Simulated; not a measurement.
# FeB2, PBE: a self-consistent calculation at fixed positions

Program: an electronic-structure code (development build), plane waves with its own PAW datasets. The cell is a known structure type with other elements put in, then strained and with its atoms displaced. It was generated, and needn't be a real material.

## Input

Lengths are in Å, energies in eV and positions fractional. Keys for the starting density, mixing and convergence are left out.

```yaml
crystal:
  lattice:
    - [1.469708, 2.565469, 0.012704]
    - [-1.457709, 2.558541, -0.013572]
    - [0.029285, -0.000559, 3.29715]
  atoms:
    - { symbol: Fe, position: [0.982905, 0.997543, 0.015818] }
    - { symbol: B, position: [0.272919, 0.405468, 0.497926] }
    - { symbol: B, position: [0.664183, 0.650675, 0.504051] }
kpoints:
  mp_grid: { grid: [7, 7, 6], shift: [0.5, 0.5, 0.5] }
magnetization:
  spin_polarized: false
scf:
  occupations: { method: fermi_dirac }
  lower_state_search: "off"
hamiltonian:
  pseudopotentials: { kind: paw }
  xc: pbe
basis:
  ecutwfc: 420
```

## Result

- Free energy: -4791.7537 eV per cell, -1597.2512 eV per atom (its zero depends on the PAW datasets)
- Energy extrapolated to zero smearing: -4791.6947 eV per cell
- Valence electrons: 22
- k-points at the start of the run: 147
- Spin: not polarised

Electrons near each atom are the smooth valence density's integral over a sphere (radii in Å: Fe 1.40, B 1.15). The spheres may overlap, only waves up to 11 Å⁻¹ are summed, and the values aren't ionic charges.

| Atom | Electrons |
|---|---|
| Fe 1 | 15.92 |
| B 2 | 3.47 |
| B 3 | 3.45 |

Long-wave Fourier components of the smooth valence density, as its integral over the cell times exp(-iG·r), in electrons:

| h k l | d, Å | Re | Im |
|---|---|---|---|
| 0 0 1 | 3.297 | 8.76 | -1.19 |
| 1 1 0 | 2.562 | 9.39 | 1.26 |
| 1 0 0 | 2.547 | 9.60 | 0.96 |
| 0 1 0 | 2.536 | 8.72 | 0.46 |
| 1 0 1 | 2.031 | 8.79 | 0.12 |
| 0 1 -1 | 2.026 | 9.31 | 0.83 |
| 1 1 -1 | 2.023 | 8.69 | 1.88 |
| 1 1 1 | 2.023 | 8.92 | 0.20 |
| 1 0 -1 | 2.001 | 8.50 | 1.79 |
| 0 1 1 | 1.995 | 9.13 | -0.85 |
| 0 0 2 | 1.648 | 7.12 | -1.34 |
| 2 1 0 | 1.478 | 5.56 | 1.30 |
| 1 2 0 | 1.472 | 5.80 | 0.78 |
| 1 -1 0 | 1.464 | 5.71 | 0.53 |

This state isn't known to be the ground state.
